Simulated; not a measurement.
# Yb2Cs2Se6Zn2, PBEsol: a self-consistent calculation at fixed positions

Program: an electronic-structure code (development build), plane waves with its own PAW datasets. The cell is a slab in vacuum. It was generated, and needn't be a real material.

## Input

Lengths are in Å, energies in eV and positions fractional. Keys for the starting density, mixing and convergence are left out.

```yaml
crystal:
  lattice:
    - [4.160778, 0.0, 0.0]
    - [2.079494, 8.038143, 0.0]
    - [0.0, 0.0, 26.01088846]
  atoms:
    - { symbol: Yb, position: [0.030915, 0.993991, 0.64752772] }
    - { symbol: Yb, position: [0.022584, 0.023319, 0.43723098] }
    - { symbol: Cs, position: [0.674604, 0.54043, 0.53091513] }
    - { symbol: Cs, position: [0.232153, 0.500582, 0.3326864] }
    - { symbol: Se, position: [0.388539, 0.233814, 0.62801265] }
    - { symbol: Se, position: [0.65003, 0.762393, 0.41640677] }
    - { symbol: Se, position: [0.599726, 0.758921, 0.67321378] }
    - { symbol: Se, position: [0.375343, 0.213175, 0.45386248] }
    - { symbol: Se, position: [0.008679, 0.886406, 0.53658072] }
    - { symbol: Se, position: [0.903091, 0.125205, 0.32678622] }
    - { symbol: Zn, position: [0.416606, 0.090254, 0.52894946] }
    - { symbol: Zn, position: [0.503407, 0.913347, 0.32906521] }
kpoints:
  mp_grid: { grid: [5, 3, 1], shift: [0.5, 0.5, 0.0] }
magnetization:
  spin_polarized: false
scf:
  occupations: { method: fermi_dirac }
  lower_state_search: "off"
hamiltonian:
  pseudopotentials: { kind: paw }
  xc: pbesol
efield:
  axis: 3
  dipole_correction: true
  amplitude: 0.134
basis:
  ecutwfc: 420
```

## Result

- Free energy: -77642.0193 eV per cell, -6470.1683 eV per atom (its zero depends on the PAW datasets)
- Energy extrapolated to zero smearing: -77641.7861 eV per cell
- Valence electrons: 186
- k-points at the start of the run: 8
- Spin: not polarised

Electrons near each atom are the smooth valence density's integral over a sphere (radii in Å: Yb 1.40, Cs 1.40, Se 1.40, Zn 1.40). The spheres may overlap, only waves up to 11 Å⁻¹ are summed, and the values aren't ionic charges.

| Atom | Electrons |
|---|---|
| Yb 1 | 21.92 |
| Yb 2 | 22.14 |
| Cs 3 | 6.67 |
| Cs 4 | 6.67 |
| Se 5 | 14.88 |
| Se 6 | 14.95 |
| Se 7 | 14.82 |
| Se 8 | 15.34 |
| Se 9 | 15.04 |
| Se 10 | 14.90 |
| Zn 11 | 11.34 |
| Zn 12 | 10.96 |

Long-wave Fourier components of the smooth valence density, as its integral over the cell times exp(-iG·r), in electrons:

| h k l | d, Å | Re | Im |
|---|---|---|---|
| 0 0 1 | 26.011 | -137 | -1.82 |
| 0 0 2 | 13.005 | 34.5 | 3.48 |
| 0 0 3 | 8.670 | 35.6 | -8.95 |
| 0 1 0 | 8.038 | 78.0 | -1.14 |
| 0 1 1 | 7.680 | -65.7 | 4.38 |
| 0 1 -1 | 7.680 | -51.5 | 2.83 |
| 0 1 2 | 6.838 | 19.1 | -7.46 |
| 0 1 -2 | 6.838 | 14.6 | -7.25 |
| 0 0 4 | 6.503 | -30.8 | 20.8 |
| 0 1 3 | 5.895 | 22.3 | 1.92 |
| 0 1 -3 | 5.895 | 4.53 | 10.8 |
| 0 0 5 | 5.202 | -14.3 | -31.8 |
| 0 1 4 | 5.056 | -22.3 | 12.8 |
| 0 1 -4 | 5.056 | -4.91 | -14.0 |

This state isn't known to be the ground state.
